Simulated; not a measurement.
# F4S2Y3, PBE: a self-consistent calculation at fixed positions

Program: an electronic-structure code (development build), plane waves with its own PAW datasets. The cell is a known structure type with other elements put in, at an estimated volume. It was generated, and needn't be a real material.

## Input

Lengths are in Å, energies in eV and positions fractional. Keys for the starting density, mixing and convergence are left out.

```yaml
crystal:
  lattice:
    - [0.0, 3.966835, 0.0]
    - [3.966835, 0.0, 0.0]
    - [1.983417, 1.983417, -9.716739]
  atoms:
    - { symbol: F, position: [0.9201, 0.4201, 0.1598] }
    - { symbol: F, position: [0.4201, 0.9201, 0.1598] }
    - { symbol: F, position: [0.0799, 0.5799, 0.8402] }
    - { symbol: F, position: [0.5799, 0.0799, 0.8402] }
    - { symbol: S, position: [0.1913, 0.1913, 0.6174] }
    - { symbol: S, position: [0.8087, 0.8087, 0.3826] }
    - { symbol: "Y", position: [0.0, 0.0, 0.0] }
    - { symbol: "Y", position: [0.34054, 0.34054, 0.31892] }
    - { symbol: "Y", position: [0.65946, 0.65946, 0.68108] }
kpoints:
  mp_grid: { grid: [5, 5, 2], shift: [0.5, 0.5, 0.5] }
magnetization:
  spin_polarized: false
scf:
  occupations: { method: fermi_dirac, width: 0.0141 }
  lower_state_search: "off"
hamiltonian:
  pseudopotentials: { kind: paw }
  xc: pbe
basis:
  ecutwfc: 420
```

## Result

- Free energy: -16599.8676 eV per cell, -1844.4297 eV per atom (its zero depends on the PAW datasets)
- Energy extrapolated to zero smearing: -16599.8665 eV per cell
- Valence electrons: 73
- k-points at the start of the run: 15
- Spin: not polarised

Electrons near each atom are the smooth valence density's integral over a sphere (radii in Å: F 0.96, S 1.32, Y 1.40). The spheres may overlap, only waves up to 11 Å⁻¹ are summed, and the values aren't ionic charges.

| Atom | Electrons |
|---|---|
| F 1 | 6.71 |
| F 2 | 6.71 |
| F 3 | 6.71 |
| F 4 | 6.71 |
| S 5 | 5.41 |
| S 6 | 5.41 |
| Y 7 | 8.66 |
| Y 8 | 8.71 |
| Y 9 | 8.71 |

Long-wave Fourier components of the smooth valence density, as its integral over the cell times exp(-iG·r), in electrons:

| h k l | d, Å | Re | Im |
|---|---|---|---|
| 0 0 1 | 9.717 | 7.91 | 0.00 |
| 0 0 2 | 4.858 | -12.2 | 0.00 |
| 0 1 0 | 3.887 | 2.22 | 0.00 |
| 0 1 1 | 3.887 | 2.22 | 0.00 |
| 1 0 0 | 3.887 | 2.22 | 0.00 |
| 1 0 1 | 3.887 | 2.22 | 0.00 |
| 0 1 2 | 3.383 | 11.7 | 0.00 |
| 0 1 -1 | 3.383 | 11.7 | 0.00 |
| 1 0 2 | 3.383 | 11.7 | 0.00 |
| 1 0 -1 | 3.383 | 11.7 | 0.00 |
| 0 0 3 | 3.239 | -2.23 | 0.00 |
| 1 -1 0 | 2.805 | -2.00 | 0.00 |
| 1 1 1 | 2.805 | -2.01 | 0.00 |
| 0 1 3 | 2.776 | 6.42 | 0.00 |

This state isn't known to be the ground state.
